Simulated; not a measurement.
# Si2I2, r2SCAN: a self-consistent calculation at fixed positions

Program: an electronic-structure code (development build), plane waves with its own PAW datasets. The cell is a known structure type with other elements put in, then strained and with its atoms displaced. It was generated, and needn't be a real material.

## Input

Lengths are in Å, energies in eV and positions fractional. Keys for the starting density, mixing and convergence are left out.

```yaml
crystal:
  lattice:
    - [4.58222, 0.009494, 0.07201]
    - [2.278372, -5.889688, -0.070683]
    - [-0.074218, -0.081955, -4.613803]
  atoms:
    - { symbol: Si, position: [0.421251, 0.171012, 0.751757] }
    - { symbol: Si, position: [0.588139, 0.754641, 0.227417] }
    - { symbol: I, position: [0.14159, 0.71735, 0.772664] }
    - { symbol: I, position: [0.77573, 0.289632, 0.269435] }
kpoints:
  mp_grid: { grid: [4, 3, 4], shift: [0.0, 0.5, 0.5] }
magnetization:
  spin_polarized: false
scf:
  occupations: { method: gaussian, width: 0.0649 }
  lower_state_search: "off"
hamiltonian:
  pseudopotentials: { kind: paw }
  xc: r2scan
basis:
  ecutwfc: 500
```

## Result

- Free energy: -16330.6744 eV per cell, -4082.6686 eV per atom (its zero depends on the PAW datasets)
- Energy extrapolated to zero smearing: -16330.6715 eV per cell
- Valence electrons: 42
- k-points at the start of the run: 24
- Spin: not polarised

Electrons near each atom are the smooth valence density's integral over a sphere (radii in Å: Si 1.40, I 1.40). The spheres may overlap, only waves up to 11 Å⁻¹ are summed, and the values aren't ionic charges.

| Atom | Electrons |
|---|---|
| Si 1 | 2.62 |
| Si 2 | 2.72 |
| I 3 | 15.00 |
| I 4 | 15.03 |

Long-wave Fourier components of the smooth valence density, as its integral over the cell times exp(-iG·r), in electrons:

| h k l | d, Å | Re | Im |
|---|---|---|---|
| 0 1 0 | 5.892 | -5.11 | 0.51 |
| 0 0 1 | 4.610 | 0.60 | 0.00 |
| 1 0 0 | 4.274 | 6.67 | 2.76 |
| 1 1 0 | 4.264 | 17.0 | 4.23 |
| 0 1 1 | 3.695 | -19.8 | 4.40 |
| 0 1 -1 | 3.569 | 19.6 | 2.03 |
| 1 0 -1 | 3.203 | -19.1 | -7.27 |
| 1 1 -1 | 3.156 | 13.4 | 4.87 |
| 1 1 1 | 3.105 | -13.8 | -1.66 |
| 1 0 1 | 3.070 | 19.6 | 2.48 |
| 1 -1 0 | 2.987 | -18.5 | -5.56 |
| 1 2 0 | 2.977 | -14.2 | -2.97 |
| 0 2 0 | 2.946 | -19.1 | 0.19 |
| 1 -1 -1 | 2.563 | -4.16 | -1.12 |

This state isn't known to be the ground state.
